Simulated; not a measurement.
# Ga2SiMn3Dy3, PBE: a self-consistent calculation at fixed positions

Program: an electronic-structure code (development build), plane waves with its own PAW datasets. The cell is strained, with displaced atoms. It was generated, and needn't be a real material.

## Input

Lengths are in Å, energies in eV and positions fractional. Keys for the starting density, mixing and convergence are left out.

```yaml
crystal:
  lattice:
    - [7.219703, -0.237005, 0.027606]
    - [-3.815104, 6.034259, 0.028149]
    - [0.016854, 0.029574, 4.059519]
  atoms:
    - { symbol: Ga, position: [0.313736, 0.653757, 0.012849] }
    - { symbol: Ga, position: [0.667493, 0.33386, 0.003022] }
    - { symbol: Si, position: [0.992714, 0.992536, 0.492462] }
    - { symbol: Mn, position: [0.257041, 0.999437, 0.025553] }
    - { symbol: Mn, position: [0.745144, 0.741909, 0.989496] }
    - { symbol: Mn, position: [0.997335, 0.249834, 0.004225] }
    - { symbol: Dy, position: [0.55911, 0.994092, 0.501565] }
    - { symbol: Dy, position: [0.436228, 0.43547, 0.496423] }
    - { symbol: Dy, position: [0.002664, 0.558846, 0.48165] }
kpoints:
  mp_grid: { grid: [3, 3, 5], shift: [0.5, 0.0, 0.5] }
magnetization:
  spin_polarized: false
scf:
  occupations: { method: gaussian, width: 0.0231 }
  lower_state_search: "off"
hamiltonian:
  pseudopotentials: { kind: paw }
  xc: pbe
basis:
  ecutwfc: 420
```

## Result

- Free energy: -51701.7570 eV per cell, -5744.6397 eV per atom (its zero depends on the PAW datasets)
- Energy extrapolated to zero smearing: -51701.7406 eV per cell
- Valence electrons: 135
- k-points at the start of the run: 23
- Spin: not polarised

Electrons near each atom are the smooth valence density's integral over a sphere (radii in Å: Ga 1.40, Si 1.40, Mn 1.40, Dy 1.40). The spheres may overlap, only waves up to 11 Å⁻¹ are summed, and the values aren't ionic charges.

| Atom | Electrons |
|---|---|
| Ga 1 | 12.32 |
| Ga 2 | 12.27 |
| Si 3 | 3.19 |
| Mn 4 | 14.28 |
| Mn 5 | 14.30 |
| Mn 6 | 14.30 |
| Dy 7 | 17.95 |
| Dy 8 | 17.96 |
| Dy 9 | 18.00 |

Long-wave Fourier components of the smooth valence density, as its integral over the cell times exp(-iG·r), in electrons:

| h k l | d, Å | Re | Im |
|---|---|---|---|
| 1 -1 0 | 6.346 | -11.6 | 0.31 |
| 1 0 0 | 5.975 | -9.74 | -1.01 |
| 0 1 0 | 5.905 | -11.6 | -0.24 |
| 0 0 1 | 4.059 | 9.86 | -4.59 |
| 2 -1 0 | 3.603 | -6.93 | 5.60 |
| 1 -2 0 | 3.558 | -6.53 | -2.43 |
| 1 -1 -1 | 3.420 | 12.2 | -3.33 |
| 1 -1 1 | 3.419 | 8.98 | 1.38 |
| 1 0 1 | 3.381 | 8.74 | -0.96 |
| 0 1 1 | 3.368 | 10.1 | 0.01 |
| 1 1 0 | 3.361 | -6.99 | -1.62 |
| 1 0 -1 | 3.335 | 15.2 | 1.70 |
| 0 1 -1 | 3.322 | 10.2 | -1.03 |
| 2 -2 0 | 3.173 | 14.1 | -1.29 |

This state isn't known to be the ground state.
